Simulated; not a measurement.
# K4H4O4, PBE: a self-consistent calculation at fixed positions

Program: an electronic-structure code (development build), plane waves with its own PAW datasets. The cell matches entry 1538672 of the Crystallography Open Database, at 1.002 times its volume per atom.

## Input

Lengths are in Å, energies in eV and positions fractional. Keys for the starting density, mixing and convergence are left out.

```yaml
crystal:
  lattice:
    - [5.906925, 0.0, 0.0]
    - [0.0, 3.944621, 0.0]
    - [-2.688407, 0.0, 7.244384]
  atoms:
    - { symbol: K, position: [0.764, 0.257, 0.059] }
    - { symbol: K, position: [0.736, 0.757, 0.441] }
    - { symbol: K, position: [0.236, 0.743, 0.941] }
    - { symbol: K, position: [0.264, 0.243, 0.559] }
    - { symbol: H, position: [0.306, 0.139, 0.237] }
    - { symbol: H, position: [0.194, 0.639, 0.263] }
    - { symbol: H, position: [0.694, 0.861, 0.763] }
    - { symbol: H, position: [0.806, 0.361, 0.737] }
    - { symbol: O, position: [0.445, 0.264, 0.211] }
    - { symbol: O, position: [0.055, 0.764, 0.289] }
    - { symbol: O, position: [0.555, 0.736, 0.789] }
    - { symbol: O, position: [0.945, 0.236, 0.711] }
kpoints:
  mp_grid: { grid: [3, 5, 3], shift: [0.5, 0.0, 0.0] }
magnetization:
  spin_polarized: false
scf:
  occupations: { method: fermi_dirac }
  lower_state_search: "off"
hamiltonian:
  pseudopotentials: { kind: paw }
  xc: pbe
basis:
  ecutwfc: 420
```

## Result

- Free energy: -8489.9740 eV per cell, -707.4978 eV per atom (its zero depends on the PAW datasets)
- Energy extrapolated to zero smearing: -8489.9740 eV per cell
- Valence electrons: 64
- k-points at the start of the run: 15
- Spin: not polarised

Electrons near each atom are the smooth valence density's integral over a sphere (radii in Å: K 1.40, H 0.66, O 0.95). The spheres may overlap, only waves up to 11 Å⁻¹ are summed, and the values aren't ionic charges.

| Atom | Electrons |
|---|---|
| K 1 | 7.89 |
| K 2 | 7.89 |
| K 3 | 7.89 |
| K 4 | 7.89 |
| H 5 | 0.92 |
| H 6 | 0.92 |
| H 7 | 0.92 |
| H 8 | 0.92 |
| O 9 | 5.73 |
| O 10 | 5.73 |
| O 11 | 5.73 |
| O 12 | 5.73 |

Long-wave Fourier components of the smooth valence density, as its integral over the cell times exp(-iG·r), in electrons:

| h k l | d, Å | Re | Im |
|---|---|---|---|
| 1 0 -1 | 5.398 | -2.95 | 0.00 |
| 1 0 1 | 3.807 | -3.31 | 0.00 |
| 0 0 2 | 3.622 | -3.03 | 0.00 |
| 0 1 1 | 3.464 | -1.19 | 0.00 |
| 0 1 -1 | 3.464 | -1.19 | 0.00 |
| 1 1 0 | 3.213 | 0.95 | 0.00 |
| 1 -1 0 | 3.213 | 0.95 | 0.00 |
| 1 1 -1 | 3.185 | 0.80 | 0.00 |
| 1 -1 -1 | 3.185 | -0.80 | 0.00 |
| 2 0 0 | 2.769 | -6.58 | 0.00 |
| 1 1 1 | 2.739 | 31.2 | 0.00 |
| 1 -1 1 | 2.739 | -31.2 | 0.00 |
| 2 0 -2 | 2.699 | -31.2 | 0.00 |
| 1 1 -2 | 2.688 | -0.40 | 0.00 |

This state isn't known to be the ground state.
